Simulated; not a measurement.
# S8PbMo6, PBE: a self-consistent calculation at fixed positions

Program: an electronic-structure code (development build), plane waves with its own PAW datasets. The cell is strained, with displaced atoms. It was generated, and needn't be a real material.

## Input

Lengths are in Å, energies in eV and positions fractional. Keys for the starting density, mixing and convergence are left out.

```yaml
crystal:
  lattice:
    - [4.638588, 2.694843, 3.71073]
    - [-4.610272, 2.633337, 3.719405]
    - [-0.039108, -5.464373, 3.809876]
  atoms:
    - { symbol: S, position: [0.209562, 0.267732, 0.225641] }
    - { symbol: S, position: [0.761016, 0.726539, 0.79896] }
    - { symbol: S, position: [0.393934, 0.108215, 0.715947] }
    - { symbol: S, position: [0.717999, 0.386314, 0.131365] }
    - { symbol: S, position: [0.137738, 0.759345, 0.407293] }
    - { symbol: S, position: [0.622642, 0.882413, 0.253881] }
    - { symbol: S, position: [0.270443, 0.597737, 0.85708] }
    - { symbol: S, position: [0.869726, 0.216593, 0.64962] }
    - { symbol: Pb, position: [0.971479, 0.012339, 0.983138] }
    - { symbol: Mo, position: [0.227618, 0.443694, 0.583269] }
    - { symbol: Mo, position: [0.602511, 0.204795, 0.371196] }
    - { symbol: Mo, position: [0.425634, 0.526361, 0.266848] }
    - { symbol: Mo, position: [0.754851, 0.57184, 0.435095] }
    - { symbol: Mo, position: [0.452691, 0.765616, 0.596974] }
    - { symbol: Mo, position: [0.57705, 0.43706, 0.783197] }
kpoints:
  mp_grid: { grid: [3, 3, 3], shift: [0.5, 0.5, 0.0] }
magnetization:
  spin_polarized: false
scf:
  occupations: { method: fermi_dirac }
  lower_state_search: "off"
hamiltonian:
  pseudopotentials: { kind: paw }
  xc: pbe
basis:
  ecutwfc: 420
```

## Result

- Free energy: -48863.1275 eV per cell, -3257.5418 eV per atom (its zero depends on the PAW datasets)
- Energy extrapolated to zero smearing: -48863.0231 eV per cell
- Valence electrons: 146
- k-points at the start of the run: 14
- Spin: not polarised

Electrons near each atom are the smooth valence density's integral over a sphere (radii in Å: S 1.32, Pb 1.40, Mo 1.40). The spheres may overlap, only waves up to 11 Å⁻¹ are summed, and the values aren't ionic charges.

| Atom | Electrons |
|---|---|
| S 1 | 5.54 |
| S 2 | 5.66 |
| S 3 | 5.46 |
| S 4 | 5.94 |
| S 5 | 5.45 |
| S 6 | 5.57 |
| S 7 | 5.87 |
| S 8 | 5.38 |
| Pb 9 | 11.93 |
| Mo 10 | 13.19 |
| Mo 11 | 13.18 |
| Mo 12 | 13.38 |
| Mo 13 | 13.02 |
| Mo 14 | 13.21 |
| Mo 15 | 13.16 |

Long-wave Fourier components of the smooth valence density, as its integral over the cell times exp(-iG·r), in electrons:

| h k l | d, Å | Re | Im |
|---|---|---|---|
| 0 0 1 | 6.660 | -26.7 | 1.74 |
| 1 0 0 | 6.521 | -30.1 | 6.39 |
| 0 1 0 | 6.482 | -29.3 | -2.12 |
| 1 0 -1 | 4.702 | 12.6 | 0.82 |
| 0 1 -1 | 4.648 | 22.9 | -4.24 |
| 0 1 1 | 4.643 | 12.9 | -5.56 |
| 1 -1 0 | 4.624 | 16.9 | 6.15 |
| 1 0 1 | 4.619 | 23.5 | 5.30 |
| 1 1 0 | 4.571 | 23.2 | 2.78 |
| 1 -1 -1 | 3.820 | 19.1 | -3.69 |
| 1 1 -1 | 3.792 | 5.54 | 1.49 |
| 1 -1 1 | 3.778 | 10.4 | -1.07 |
| 1 1 1 | 3.746 | 18.5 | 1.99 |
| 0 0 2 | 3.330 | -7.55 | 5.92 |

This state isn't known to be the ground state.
